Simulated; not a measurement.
# NaFeZr2F11, r2SCAN: a self-consistent calculation at fixed positions

Program: an electronic-structure code (development build), plane waves with its own PAW datasets. The cell is strained, with displaced atoms. It was generated, and needn't be a real material.

## Input

Lengths are in Å, energies in eV and positions fractional. Keys for the starting density, mixing and convergence are left out.

```yaml
crystal:
  lattice:
    - [4.5211, 3.442912, -0.012257]
    - [4.508044, -3.425334, 0.033198]
    - [3.39606, 0.053601, -6.972764]
  atoms:
    - { symbol: Na, position: [0.006492, 0.990537, 0.008054] }
    - { symbol: Fe, position: [9.4e-05, 0.014753, 0.500238] }
    - { symbol: Zr, position: [0.497261, 0.496656, 0.767382] }
    - { symbol: Zr, position: [0.49285, 0.505165, 0.234207] }
    - { symbol: F, position: [0.495433, 0.506335, 0.49553] }
    - { symbol: F, position: [0.321514, 0.65949, 0.013644] }
    - { symbol: F, position: [0.679242, 0.328929, 0.993768] }
    - { symbol: F, position: [0.256481, 0.230996, 0.344309] }
    - { symbol: F, position: [0.746917, 0.764023, 0.637414] }
    - { symbol: F, position: [0.256221, 0.276372, 0.895777] }
    - { symbol: F, position: [0.742285, 0.708868, 0.116486] }
    - { symbol: F, position: [0.230128, 0.799884, 0.682252] }
    - { symbol: F, position: [0.202736, 0.785962, 0.295371] }
    - { symbol: F, position: [0.776878, 0.201327, 0.306449] }
    - { symbol: F, position: [0.808198, 0.223878, 0.67747] }
kpoints:
  mp_grid: { grid: [4, 4, 3], shift: [0.5, 0.5, 0.0] }
magnetization:
  spin_polarized: false
scf:
  occupations: { method: fermi_dirac }
  lower_state_search: "off"
hamiltonian:
  pseudopotentials: { kind: paw }
  xc: r2scan
basis:
  ecutwfc: 500
```

## Result

- Free energy: -23291.3088 eV per cell, -1552.7539 eV per atom (its zero depends on the PAW datasets)
- Energy extrapolated to zero smearing: -23291.3086 eV per cell
- Valence electrons: 126
- k-points at the start of the run: 24
- Spin: not polarised

Electrons near each atom are the smooth valence density's integral over a sphere (radii in Å: Na 1.40, Fe 1.40, Zr 1.40, F 0.96). The spheres may overlap, only waves up to 11 Å⁻¹ are summed, and the values aren't ionic charges.

| Atom | Electrons |
|---|---|
| Na 1 | 8.36 |
| Fe 2 | 15.50 |
| Zr 3 | 10.31 |
| Zr 4 | 10.55 |
| F 5 | 6.81 |
| F 6 | 6.80 |
| F 7 | 6.78 |
| F 8 | 6.77 |
| F 9 | 6.75 |
| F 10 | 6.80 |
| F 11 | 6.82 |
| F 12 | 6.75 |
| F 13 | 6.77 |
| F 14 | 6.75 |
| F 15 | 6.77 |

Long-wave Fourier components of the smooth valence density, as its integral over the cell times exp(-iG·r), in electrons:

| h k l | d, Å | Re | Im |
|---|---|---|---|
| 0 0 1 | 6.980 | -5.48 | -2.43 |
| 0 1 0 | 5.252 | -3.95 | -0.91 |
| 1 0 0 | 5.239 | -2.79 | -1.19 |
| 1 0 1 | 4.937 | -11.8 | -1.43 |
| 0 1 1 | 4.881 | -13.7 | 0.63 |
| 1 1 1 | 4.456 | -8.25 | 1.23 |
| 1 1 0 | 4.063 | 53.8 | -2.14 |
| 0 1 -1 | 3.737 | -11.1 | 0.92 |
| 1 0 -1 | 3.704 | -5.87 | -1.57 |
| 1 1 2 | 3.509 | 3.31 | -2.69 |
| 0 0 2 | 3.490 | 5.74 | -3.45 |
| 1 -1 0 | 3.434 | 33.8 | 1.00 |
| 1 0 2 | 3.397 | 37.3 | -0.41 |
| 0 1 2 | 3.357 | 38.6 | -1.57 |

This state isn't known to be the ground state.
